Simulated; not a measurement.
# Pt3In6, PBE: a self-consistent calculation at fixed positions

Program: an electronic-structure code (development build), plane waves with its own PAW datasets. The cell is a slab in vacuum. It was generated, and needn't be a real material.

## Input

Lengths are in Å, energies in eV and positions fractional. Keys for the starting density, mixing and convergence are left out.

```yaml
crystal:
  lattice:
    - [4.553404, 0.0, 0.0]
    - [-2.307071, 3.926657, 0.0]
    - [0.0, 0.0, 26.71452839]
  atoms:
    - { symbol: Pt, position: [0.243662, 0.691789, 0.41668983] }
    - { symbol: Pt, position: [0.586721, 0.310186, 0.55137918] }
    - { symbol: Pt, position: [0.935356, 0.067496, 0.68182107] }
    - { symbol: In, position: [0.267037, 0.683637, 0.31817893] }
    - { symbol: In, position: [0.599901, 0.339146, 0.44230199] }
    - { symbol: In, position: [0.926462, 0.028733, 0.59290449] }
    - { symbol: In, position: [0.979351, 0.019124, 0.38282773] }
    - { symbol: In, position: [0.33472, 0.709824, 0.51746011] }
    - { symbol: In, position: [0.607448, 0.423035, 0.65197927] }
kpoints:
  mp_grid: { grid: [5, 5, 1], shift: [0.0, 0.0, 0.0] }
magnetization:
  spin_polarized: false
scf:
  occupations: { method: cold, width: 0.0956 }
  lower_state_search: "off"
hamiltonian:
  pseudopotentials: { kind: paw }
  xc: pbe
efield:
  axis: 3
  dipole_correction: true
basis:
  ecutwfc: 420
```

## Result

- Free energy: -71156.1554 eV per cell, -7906.2395 eV per atom (its zero depends on the PAW datasets)
- Energy extrapolated to zero smearing: -71156.1515 eV per cell
- Valence electrons: 132
- k-points at the start of the run: 13
- Spin: not polarised

Electrons near each atom are the smooth valence density's integral over a sphere (radii in Å: Pt 1.40, In 1.40). The spheres may overlap, only waves up to 11 Å⁻¹ are summed, and the values aren't ionic charges.

| Atom | Electrons |
|---|---|
| Pt 1 | 17.26 |
| Pt 2 | 17.10 |
| Pt 3 | 17.01 |
| In 4 | 11.39 |
| In 5 | 11.60 |
| In 6 | 11.72 |
| In 7 | 11.61 |
| In 8 | 11.57 |
| In 9 | 11.54 |

Long-wave Fourier components of the smooth valence density, as its integral over the cell times exp(-iG·r), in electrons:

| h k l | d, Å | Re | Im |
|---|---|---|---|
| 0 0 1 | 26.715 | -97.8 | 7.09 |
| 0 0 2 | 13.357 | 26.7 | -4.42 |
| 0 0 3 | 8.905 | 22.1 | -5.66 |
| 0 0 4 | 6.679 | -23.8 | 10.8 |
| 0 0 5 | 5.343 | 4.44 | -2.53 |
| 0 0 6 | 4.452 | -0.54 | -14.3 |
| 1 -1 0 | 3.952 | -1.00 | 2.21 |
| 0 1 0 | 3.927 | 1.65 | -2.91 |
| 1 0 0 | 3.926 | -1.53 | -1.81 |
| 1 -1 1 | 3.910 | 7.73 | 24.9 |
| 1 -1 -1 | 3.910 | 1.79 | -18.0 |
| 0 1 1 | 3.885 | 24.9 | 11.7 |
| 0 1 -1 | 3.885 | -20.0 | -5.98 |
| 1 0 1 | 3.884 | -17.4 | 4.53 |

This state isn't known to be the ground state.
